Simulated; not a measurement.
# La4Au4Ge4Sn, a composed functional: a self-consistent calculation at fixed positions

Program: an electronic-structure code (development build), plane waves with its own PAW datasets. The cell is a crystal's, with a point defect. It was generated, and needn't be a real material.

## Input

Lengths are in Å, energies in eV and positions fractional. Keys for the starting density, mixing and convergence are left out.

```yaml
crystal:
  lattice:
    - [7.108812, 4.05249, 0.104822]
    - [-2.231711, 3.813653, -0.118275]
    - [4.874272, -0.012573, 8.437231]
  atoms:
    - { symbol: La, position: [0.499578, 0.468737, 0.006633] }
    - { symbol: La, position: [0.973988, 0.017011, 0.011814] }
    - { symbol: La, position: [0.274549, 0.731854, 0.511301] }
    - { symbol: La, position: [0.74737, 0.286377, 0.500834] }
    - { symbol: Au, position: [0.032256, 0.594497, 0.246248] }
    - { symbol: Au, position: [0.574026, 0.104804, 0.238039] }
    - { symbol: Au, position: [0.469949, 0.848196, 0.726083] }
    - { symbol: Au, position: [0.951403, 0.399418, 0.76381] }
    - { symbol: Ge, position: [0.254175, 0.42028, 0.800641] }
    - { symbol: Ge, position: [0.770678, 0.886033, 0.775045] }
    - { symbol: Ge, position: [0.183288, 0.13897, 0.271754] }
    - { symbol: Ge, position: [0.679745, 0.693686, 0.288649] }
    - { symbol: Sn, position: [0.332478, 0.953463, 0.990586] }
kpoints:
  mp_grid: { grid: [3, 4, 2], shift: [0.5, 0.5, 0.5] }
magnetization:
  spin_polarized: false
scf:
  occupations: { method: fermi_dirac }
  lower_state_search: "off"
hamiltonian:
  pseudopotentials: { kind: paw }
  xc:
    exchange: { pbe: { weight: 1.0, kappa: 0.664, mu: 0.1991 } }
    correlation: pbesol
basis:
  ecutwfc: 420
```

## Result

- Free energy: -100632.3136 eV per cell, -7740.9472 eV per atom (its zero depends on the PAW datasets)
- Energy extrapolated to zero smearing: -100632.2037 eV per cell
- Valence electrons: 190
- k-points at the start of the run: 12
- Spin: not polarised

Electrons near each atom are the smooth valence density's integral over a sphere (radii in Å: La 1.40, Au 1.40, Ge 1.40, Sn 1.40). The spheres may overlap, only waves up to 11 Å⁻¹ are summed, and the values aren't ionic charges.

| Atom | Electrons |
|---|---|
| La 1 | 8.49 |
| La 2 | 8.32 |
| La 3 | 8.16 |
| La 4 | 8.21 |
| Au 5 | 17.96 |
| Au 6 | 18.03 |
| Au 7 | 18.31 |
| Au 8 | 17.93 |
| Ge 9 | 13.01 |
| Ge 10 | 12.99 |
| Ge 11 | 13.20 |
| Ge 12 | 13.24 |
| Sn 13 | 13.25 |

Long-wave Fourier components of the smooth valence density, as its integral over the cell times exp(-iG·r), in electrons:

| h k l | d, Å | Re | Im |
|---|---|---|---|
| 0 0 1 | 8.315 | 14.7 | -0.17 |
| 1 0 1 | 7.416 | 2.06 | -12.6 |
| 1 0 0 | 7.267 | -5.82 | -3.23 |
| 1 0 2 | 4.645 | -8.68 | -7.63 |
| 1 0 -1 | 4.535 | -3.18 | -9.14 |
| 0 1 -1 | 4.323 | 13.9 | 2.88 |
| 0 1 0 | 4.212 | 5.88 | 7.71 |
| 0 0 2 | 4.157 | -63.1 | 12.7 |
| 2 0 1 | 4.090 | -35.5 | 6.61 |
| 1 -1 1 | 3.901 | -27.1 | -9.44 |
| 1 1 0 | 3.868 | -33.4 | -9.77 |
| 2 0 2 | 3.708 | -14.4 | 7.57 |
| 2 0 0 | 3.633 | 4.58 | -5.12 |
| 1 -1 2 | 3.614 | 4.75 | -8.12 |

This state isn't known to be the ground state.
